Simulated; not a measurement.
# NOC3H5, r2SCAN: a self-consistent calculation at fixed positions

Program: an electronic-structure code (development build), plane waves with its own PAW datasets. The system is an isolated atom, molecule or cluster in a periodic box.

## Input

Lengths are in Å, energies in eV and positions fractional. Keys for the starting density, mixing and convergence are left out.

```yaml
crystal:
  lattice:
    - [13.467567, 0.0, 0.0]
    - [0.0, 17.160358, 0.0]
    - [0.0, 0.0, 14.615931]
  atoms:
    - { symbol: "N", position: [0.511576552, 0.382348599, 0.565985238] }
    - { symbol: O, position: [0.424460052, 0.418902158, 0.548587122] }
    - { symbol: C, position: [0.456285203, 0.494522795, 0.51106247] }
    - { symbol: C, position: [0.482449952, 0.553360373, 0.478666154] }
    - { symbol: C, position: [0.518736365, 0.630286296, 0.436886982] }
    - { symbol: H, position: [0.496177361, 0.333119179, 0.608889492] }
    - { symbol: H, position: [0.533002245, 0.357738606, 0.500952605] }
    - { symbol: H, position: [0.459086468, 0.655613759, 0.400030886] }
    - { symbol: H, position: [0.541462303, 0.666880821, 0.490140242] }
    - { symbol: H, position: [0.575539948, 0.619849723, 0.391110508] }
kpoints:
  mp_grid: { grid: [1, 1, 1], shift: [0.0, 0.0, 0.0] }
magnetization:
  spin_polarized: false
scf:
  occupations: { method: fixed }
  lower_state_search: "off"
hamiltonian:
  pseudopotentials: { kind: paw }
  xc: r2scan
basis:
  ecutwfc: 500
```

## Result

- Free energy: -1782.5592 eV per cell, -178.2559 eV per atom (its zero depends on the PAW datasets)
- Valence electrons: 28
- k-points at the start of the run: 1
- Spin: not polarised

Electrons near each atom are the smooth valence density's integral over a sphere (radii in Å: N 1.02, O 0.95, C 1.06, H 0.66). The spheres may overlap, only waves up to 11 Å⁻¹ are summed, and the values aren't ionic charges.

| Atom | Electrons |
|---|---|
| N 1 | 5.52 |
| O 2 | 5.93 |
| C 3 | 4.64 |
| C 4 | 4.62 |
| C 5 | 4.73 |
| H 6 | 0.88 |
| H 7 | 0.88 |
| H 8 | 0.91 |
| H 9 | 0.93 |
| H 10 | 0.95 |

Long-wave Fourier components of the smooth valence density, as its integral over the cell times exp(-iG·r), in electrons:

| h k l | d, Å | Re | Im |
|---|---|---|---|
| 0 1 0 | 17.160 | -22.2 | -1.45 |
| 0 0 1 | 14.616 | -25.8 | 1.43 |
| 1 0 0 | 13.468 | -26.2 | -2.80 |
| 0 1 1 | 11.127 | 25.4 | 0.05 |
| 0 1 -1 | 11.127 | 15.7 | 2.74 |
| 1 1 0 | 10.595 | 19.2 | 4.05 |
| 1 -1 0 | 10.595 | 22.2 | 1.58 |
| 1 0 1 | 9.904 | 25.1 | 1.45 |
| 1 0 -1 | 9.904 | 23.2 | 4.02 |
| 0 2 0 | 8.580 | 8.73 | 2.96 |
| 1 1 1 | 8.578 | -23.2 | -2.81 |
| 1 1 -1 | 8.578 | -12.5 | -5.00 |
| 1 -1 1 | 8.578 | -16.8 | -0.27 |
| 1 -1 -1 | 8.578 | -24.3 | -2.86 |

This state isn't known to be the ground state.
